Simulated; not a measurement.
# Ag5Mg5As5, PBE: a self-consistent calculation at fixed positions

Program: an electronic-structure code (development build), plane waves with its own PAW datasets. The cell is a slab in vacuum. It was generated, and needn't be a real material.

## Input

Lengths are in Å, energies in eV and positions fractional. Keys for the starting density, mixing and convergence are left out.

```yaml
crystal:
  lattice:
    - [4.366543, 0.0, 0.0]
    - [0.030012, 4.375545, 0.0]
    - [0.0, 0.0, 30.9067881]
  atoms:
    - { symbol: Ag, position: [0.878628, 0.646949, 0.27502049] }
    - { symbol: Ag, position: [0.387028, 0.120005, 0.37213812] }
    - { symbol: Ag, position: [0.93641, 0.679661, 0.47747448] }
    - { symbol: Ag, position: [0.400303, 0.187399, 0.57720557] }
    - { symbol: Ag, position: [0.956438, 0.664836, 0.67331661] }
    - { symbol: Mg, position: [0.392531, 0.626107, 0.32459419] }
    - { symbol: Mg, position: [0.896533, 0.131466, 0.42682079] }
    - { symbol: Mg, position: [0.43526, 0.642637, 0.52301309] }
    - { symbol: Mg, position: [0.920041, 0.168518, 0.62746082] }
    - { symbol: Mg, position: [0.448686, 0.670906, 0.72497951] }
    - { symbol: As, position: [0.889383, 0.13059, 0.32251024] }
    - { symbol: As, position: [0.400244, 0.639529, 0.42654206] }
    - { symbol: As, position: [0.917816, 0.146566, 0.52528578] }
    - { symbol: As, position: [0.41853, 0.667198, 0.62624889] }
    - { symbol: As, position: [0.94702, 0.19522, 0.72491223] }
kpoints:
  mp_grid: { grid: [4, 4, 1], shift: [0.5, 0.0, 0.0] }
magnetization:
  spin_polarized: false
scf:
  occupations: { method: gaussian, width: 0.0656 }
  lower_state_search: "off"
hamiltonian:
  pseudopotentials: { kind: paw }
  xc: pbe
efield:
  axis: 3
  dipole_correction: true
  amplitude: 0.125
basis:
  ecutwfc: 420
```

## Result

- Free energy: -71853.2769 eV per cell, -4790.2185 eV per atom (its zero depends on the PAW datasets)
- Energy extrapolated to zero smearing: -71853.2722 eV per cell
- Valence electrons: 220
- k-points at the start of the run: 8
- Spin: not polarised

Electrons near each atom are the smooth valence density's integral over a sphere (radii in Å: Ag 1.40, Mg 1.40, As 1.40). The spheres may overlap, only waves up to 11 Å⁻¹ are summed, and the values aren't ionic charges.

| Atom | Electrons |
|---|---|
| Ag 1 | 18.05 |
| Ag 2 | 18.25 |
| Ag 3 | 18.36 |
| Ag 4 | 18.28 |
| Ag 5 | 18.34 |
| Mg 6 | 8.99 |
| Mg 7 | 8.93 |
| Mg 8 | 8.98 |
| Mg 9 | 9.01 |
| Mg 10 | 8.73 |
| As 11 | 14.04 |
| As 12 | 14.05 |
| As 13 | 14.09 |
| As 14 | 14.12 |
| As 15 | 13.92 |

Long-wave Fourier components of the smooth valence density, as its integral over the cell times exp(-iG·r), in electrons:

| h k l | d, Å | Re | Im |
|---|---|---|---|
| 0 0 1 | 30.907 | -140 | 3.41 |
| 0 0 2 | 15.453 | -1.08 | -1.53 |
| 0 0 3 | 10.302 | 47.3 | -0.96 |
| 0 0 4 | 7.727 | 1.07 | -0.76 |
| 0 0 5 | 6.181 | -31.4 | 1.41 |
| 0 0 6 | 5.151 | 4.78 | 4.20 |
| 0 0 7 | 4.415 | 16.3 | -8.40 |
| 0 1 0 | 4.375 | -5.71 | 10.5 |
| 1 0 0 | 4.366 | 19.2 | 4.41 |
| 0 1 1 | 4.332 | 1.48 | -6.47 |
| 0 1 -1 | 4.332 | -3.96 | 2.08 |
| 1 0 1 | 4.324 | 2.72 | 8.36 |
| 1 0 -1 | 4.324 | -8.51 | 1.19 |
| 0 1 2 | 4.210 | 11.0 | 1.19 |

This state isn't known to be the ground state.
